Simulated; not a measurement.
# Pd4S8, PBE: a self-consistent calculation at fixed positions

Program: an electronic-structure code (development build), plane waves with its own PAW datasets. The cell is a known structure type with other elements put in, then strained and with its atoms displaced. It was generated, and needn't be a real material.

## Input

Lengths are in Å, energies in eV and positions fractional. Keys for the starting density, mixing and convergence are left out.

```yaml
crystal:
  lattice:
    - [5.44123, 0.055475, -0.043208]
    - [0.056654, 5.50564, 0.075523]
    - [-0.057864, 0.099034, 7.473316]
  atoms:
    - { symbol: Pd, position: [0.003463, 0.994802, 0.008795] }
    - { symbol: Pd, position: [0.50041, 0.00623, 0.509428] }
    - { symbol: Pd, position: [0.496255, 0.495272, 0.002062] }
    - { symbol: Pd, position: [0.000541, 0.506051, 0.496045] }
    - { symbol: S, position: [0.114065, 0.113749, 0.409373] }
    - { symbol: S, position: [0.385369, 0.874667, 0.912278] }
    - { symbol: S, position: [0.597377, 0.374734, 0.58782] }
    - { symbol: S, position: [0.883572, 0.622651, 0.091384] }
    - { symbol: S, position: [0.895614, 0.877341, 0.595991] }
    - { symbol: S, position: [0.605072, 0.124263, 0.09504] }
    - { symbol: S, position: [0.387136, 0.609213, 0.404159] }
    - { symbol: S, position: [0.123268, 0.381928, 0.911312] }
kpoints:
  mp_grid: { grid: [4, 3, 3], shift: [0.5, 0.5, 0.0] }
magnetization:
  spin_polarized: false
scf:
  occupations: { method: fermi_dirac }
  lower_state_search: "off"
hamiltonian:
  pseudopotentials: { kind: paw }
  xc: pbe
basis:
  ecutwfc: 420
```

## Result

- Free energy: -35110.1509 eV per cell, -2925.8459 eV per atom (its zero depends on the PAW datasets)
- Energy extrapolated to zero smearing: -35110.1326 eV per cell
- Valence electrons: 120
- k-points at the start of the run: 18
- Spin: not polarised

Electrons near each atom are the smooth valence density's integral over a sphere (radii in Å: Pd 1.40, S 1.32). The spheres may overlap, only waves up to 11 Å⁻¹ are summed, and the values aren't ionic charges.

| Atom | Electrons |
|---|---|
| Pd 1 | 17.58 |
| Pd 2 | 17.61 |
| Pd 3 | 17.76 |
| Pd 4 | 17.54 |
| S 5 | 5.40 |
| S 6 | 5.43 |
| S 7 | 5.49 |
| S 8 | 5.41 |
| S 9 | 5.42 |
| S 10 | 5.42 |
| S 11 | 5.42 |
| S 12 | 5.40 |

Long-wave Fourier components of the smooth valence density, as its integral over the cell times exp(-iG·r), in electrons:

| h k l | d, Å | Re | Im |
|---|---|---|---|
| 0 0 1 | 7.471 | 0.13 | -0.91 |
| 0 1 0 | 5.503 | -0.20 | -0.01 |
| 1 0 0 | 5.440 | -0.49 | -1.65 |
| 0 1 1 | 4.489 | -0.23 | 1.19 |
| 1 0 -1 | 4.432 | -0.34 | 0.96 |
| 0 1 -1 | 4.374 | 0.03 | -0.32 |
| 1 0 1 | 4.364 | 0.05 | -2.14 |
| 1 1 0 | 3.910 | 0.25 | 3.01 |
| 1 -1 0 | 3.829 | 0.77 | -2.41 |
| 0 0 2 | 3.735 | 64.3 | -2.87 |
| 1 1 1 | 3.475 | 39.3 | -1.89 |
| 1 1 -1 | 3.453 | 39.8 | 0.64 |
| 1 -1 -1 | 3.450 | 39.7 | 1.53 |
| 1 -1 1 | 3.366 | 39.0 | -0.69 |

This state isn't known to be the ground state.
